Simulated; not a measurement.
# Se2Ti, HSE06: a self-consistent calculation at fixed positions

Program: an electronic-structure code (development build), plane waves with its own PAW datasets. The cell is a known structure type with other elements put in, at an estimated volume. It was generated, and needn't be a real material.

## Input

Lengths are in Å, energies in eV and positions fractional. Keys for the starting density, mixing and convergence are left out.

```yaml
crystal:
  lattice:
    - [3.303151, 0.0, 0.0]
    - [-1.651576, 2.860617, 0.0]
    - [-1.651576, 0.953539, 6.485896]
  atoms:
    - { symbol: Se, position: [0.7497, 0.2503, 0.249], spin: 0.0 }
    - { symbol: Ti, position: [0.3333, 0.6667, 0.0], spin: 1.0 }
    - { symbol: Se, position: [0.5833, 0.4167, 0.75], spin: 0.0 }
kpoints:
  mp_grid: { grid: [4, 4, 2], shift: [0, 0, 0] }
magnetization:
  spin_polarized: true
scf:
  occupations: { method: fermi_dirac, width: 0.1261 }
hamiltonian:
  pseudopotentials: { kind: paw }
  xc: hse06
basis:
  ecutwfc: 420
```

## Result

The hybrid ran on the mesh above. Its free energy and density were then corrected to a 6×6×3 mesh, by adding the change that a PBE run showed between the two meshes.

- Free energy: -13443.2201 eV per cell, -4481.0734 eV per atom (its zero depends on the PAW datasets)
- Valence electrons: 44
- k-points at the start of the run: 14
- Spin: collinear, with every site's spin moment under 0.01 μB

Electrons near each atom are the smooth valence density's integral over a sphere (radii in Å: Se 1.40, Ti 1.40). The spheres may overlap, only waves up to 11 Å⁻¹ are summed, and the values aren't ionic charges.

| Atom | Electrons |
|---|---|
| Se 1 | 15.20 |
| Ti 2 | 11.18 |
| Se 3 | 15.19 |

Long-wave Fourier components of the smooth valence density, as its integral over the cell times exp(-iG·r), in electrons:

| h k l | d, Å | Re | Im |
|---|---|---|---|
| 0 0 1 | 6.486 | 10.6 | 0.00 |
| 0 0 2 | 3.243 | -15.2 | -0.14 |
| 1 0 0 | 2.830 | -12.6 | 9.79 |
| 0 1 0 | 2.830 | -12.6 | -9.79 |
| 1 -1 -1 | 2.830 | -12.6 | -9.79 |
| 1 0 -1 | 2.744 | -8.56 | 3.15 |
| 0 1 1 | 2.744 | -8.56 | -3.15 |
| 1 -1 0 | 2.744 | -8.55 | -3.14 |
| 1 0 1 | 2.466 | 1.61 | -13.3 |
| 0 1 -1 | 2.466 | 1.61 | 13.3 |
| 1 -1 -2 | 2.466 | 1.61 | 13.3 |
| 1 0 -2 | 2.305 | 4.71 | -18.2 |
| 0 1 2 | 2.305 | 4.71 | 18.2 |
| 1 -1 1 | 2.305 | 4.72 | 18.2 |

This state isn't known to be the ground state.
